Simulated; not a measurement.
# F6Rb2Co, r2SCAN: a self-consistent calculation at fixed positions

Program: an electronic-structure code (development build), plane waves with its own PAW datasets. The cell is a slab in vacuum. It was generated, and needn't be a real material.

## Input

Lengths are in Å, energies in eV and positions fractional. Keys for the starting density, mixing and convergence are left out.

```yaml
crystal:
  lattice:
    - [8.521261, 0.0, 0.0]
    - [0.21305, 6.143586, 0.0]
    - [0.0, 0.0, 18.99205858]
  atoms:
    - { symbol: F, position: [0.086314, 0.281918, 0.51371717] }
    - { symbol: F, position: [0.283777, 0.09482, 0.45275168] }
    - { symbol: F, position: [0.588903, 0.381863, 0.55244452] }
    - { symbol: F, position: [0.903476, 0.089491, 0.44951508] }
    - { symbol: F, position: [0.58371, 0.772282, 0.55150638] }
    - { symbol: F, position: [0.088052, 0.884859, 0.51714889] }
    - { symbol: Rb, position: [0.344467, 0.590192, 0.45324678] }
    - { symbol: Rb, position: [0.850159, 0.594106, 0.44755549] }
    - { symbol: Co, position: [0.09542, 0.098193, 0.45083513], spin: 3.0 }
kpoints:
  mp_grid: { grid: [2, 3, 1], shift: [0.5, 0.0, 0.0] }
magnetization:
  spin_polarized: true
scf:
  occupations: { method: cold, width: 0.1026 }
hamiltonian:
  pseudopotentials: { kind: paw }
  xc: r2scan
efield:
  axis: 3
  dipole_correction: true
basis:
  ecutwfc: 500
```

## Result

- Free energy: -16542.9655 eV per cell, -1838.1073 eV per atom (its zero depends on the PAW datasets)
- Energy extrapolated to zero smearing: -16542.9655 eV per cell
- Valence electrons: 77
- k-points at the start of the run: 3
- Spin: collinear
- Total spin moment of the cell: about 5.0 μB

Electrons near each atom are the smooth valence density's integral over a sphere (radii in Å: F 0.96, Rb 1.40, Co 1.39). The spheres may overlap, only waves up to 11 Å⁻¹ are summed, and the values aren't ionic charges. The spin moments are the program's own, from other spheres that don't overlap.

| Atom | Electrons | Spin moment, μB |
|---|---|---|
| F 1 | 6.82 | 0.25 |
| F 2 | 6.85 | 0.18 |
| F 3 | 6.47 | 0.53 |
| F 4 | 6.83 | 0.17 |
| F 5 | 6.48 | 0.49 |
| F 6 | 6.70 | 0.24 |
| Rb 7 | 7.43 | 0.00 |
| Rb 8 | 7.43 | 0.00 |
| Co 9 | 19.60 | 2.51 |

Long-wave Fourier components of the smooth valence density, as its integral over the cell times exp(-iG·r), in electrons:

| h k l | d, Å | Re | Im |
|---|---|---|---|
| 0 0 1 | 18.992 | -73.1 | -8.34 |
| 0 0 2 | 9.496 | 62.2 | 15.1 |
| 1 0 0 | 8.516 | 17.5 | -11.9 |
| 1 0 1 | 7.771 | -21.9 | 3.50 |
| 1 0 -1 | 7.771 | -12.1 | 20.0 |
| 1 0 2 | 6.340 | 24.8 | 3.99 |
| 1 0 -2 | 6.340 | 6.56 | -26.2 |
| 0 0 3 | 6.331 | -46.4 | -19.3 |
| 0 1 0 | 6.144 | 11.7 | -8.53 |
| 0 1 1 | 5.845 | -14.5 | 3.70 |
| 0 1 -1 | 5.845 | -8.22 | 12.8 |
| 0 1 2 | 5.158 | 16.3 | 1.19 |
| 0 1 -2 | 5.158 | 4.33 | -15.9 |
| 1 0 3 | 5.081 | -25.7 | -9.47 |

This state isn't known to be the ground state.
